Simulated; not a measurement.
# MoNi4, PBEsol: a self-consistent calculation at fixed positions

Program: an electronic-structure code (development build), plane waves with its own PAW datasets. The cell is strained, with displaced atoms. It was generated, and needn't be a real material.

## Input

Lengths are in Å, energies in eV and positions fractional. Keys for the starting density, mixing and convergence are left out.

```yaml
crystal:
  lattice:
    - [0.026495, -0.035279, 3.610223]
    - [2.965338, -2.940171, 1.854683]
    - [2.93724, 2.938567, -1.81216]
  atoms:
    - { symbol: Mo, position: [0.971601, 0.012133, 0.0148], spin: 2, spin_axis: [-0.06692, -0.47143, 0.87936] }
    - { symbol: Ni, position: [0.436262, 0.772966, 0.611843], spin: 2, spin_axis: [-0.23156, -0.92704, 0.29491] }
    - { symbol: Ni, position: [0.199083, 0.423001, 0.844286], spin: 2, spin_axis: [-0.86857, -0.49229, -0.05697] }
    - { symbol: Ni, position: [0.555269, 0.195019, 0.376737], spin: 2, spin_axis: [-0.87763, -0.46414, -0.11974] }
    - { symbol: Ni, position: [0.820536, 0.574244, 0.182295], spin: 2, spin_axis: [-0.59259, -0.37634, -0.71219] }
kpoints:
  mp_grid: { grid: [6, 4, 4], shift: [0.0, 0.0, 0.0] }
magnetization:
  noncollinear: true
  spin_orbit: false
scf:
  occupations: { method: fermi_dirac }
hamiltonian:
  pseudopotentials: { kind: paw }
  xc: pbesol
basis:
  ecutwfc: 420
```

## Result

- Free energy: -28117.0110 eV per cell, -5623.4022 eV per atom (its zero depends on the PAW datasets)
- Energy extrapolated to zero smearing: -28116.9201 eV per cell
- Valence electrons: 86
- k-points at the start of the run: 96
- Spin: spinor wavefunctions, with every site's spin moment under 0.01 μB

Electrons near each atom are the smooth valence density's integral over a sphere (radii in Å: Mo 1.40, Ni 1.38). The spheres may overlap, only waves up to 11 Å⁻¹ are summed, and the values aren't ionic charges.

| Atom | Electrons |
|---|---|
| Mo 1 | 12.75 |
| Ni 2 | 17.75 |
| Ni 3 | 17.96 |
| Ni 4 | 17.89 |
| Ni 5 | 17.99 |

Long-wave Fourier components of the smooth valence density, as the integral over the cell of the density times exp(-iG·r), in electrons:

| h k l | d, Å | Re | Im |
|---|---|---|---|
| 0 1 0 | 4.153 | -9.96 | -0.25 |
| 0 0 1 | 4.152 | 2.19 | -3.01 |
| 1 1 0 | 3.099 | -9.48 | 2.36 |
| 1 1 -1 | 3.098 | -7.62 | -0.20 |
| 1 0 -1 | 3.059 | 2.40 | 1.62 |
| 1 0 0 | 3.044 | -7.68 | 0.07 |
| 0 1 1 | 2.951 | -15.8 | -4.28 |
| 0 1 -1 | 2.921 | -2.15 | -1.12 |
| 1 2 0 | 2.150 | 47.7 | 4.13 |
| 1 2 -1 | 2.144 | -6.88 | -2.60 |
| 1 1 1 | 2.132 | -3.20 | 4.92 |
| 1 1 -2 | 2.130 | 47.3 | 4.95 |
| 1 0 -2 | 2.123 | -10.9 | -0.82 |
| 1 0 1 | 2.108 | 46.3 | -1.45 |

This state isn't known to be the ground state.
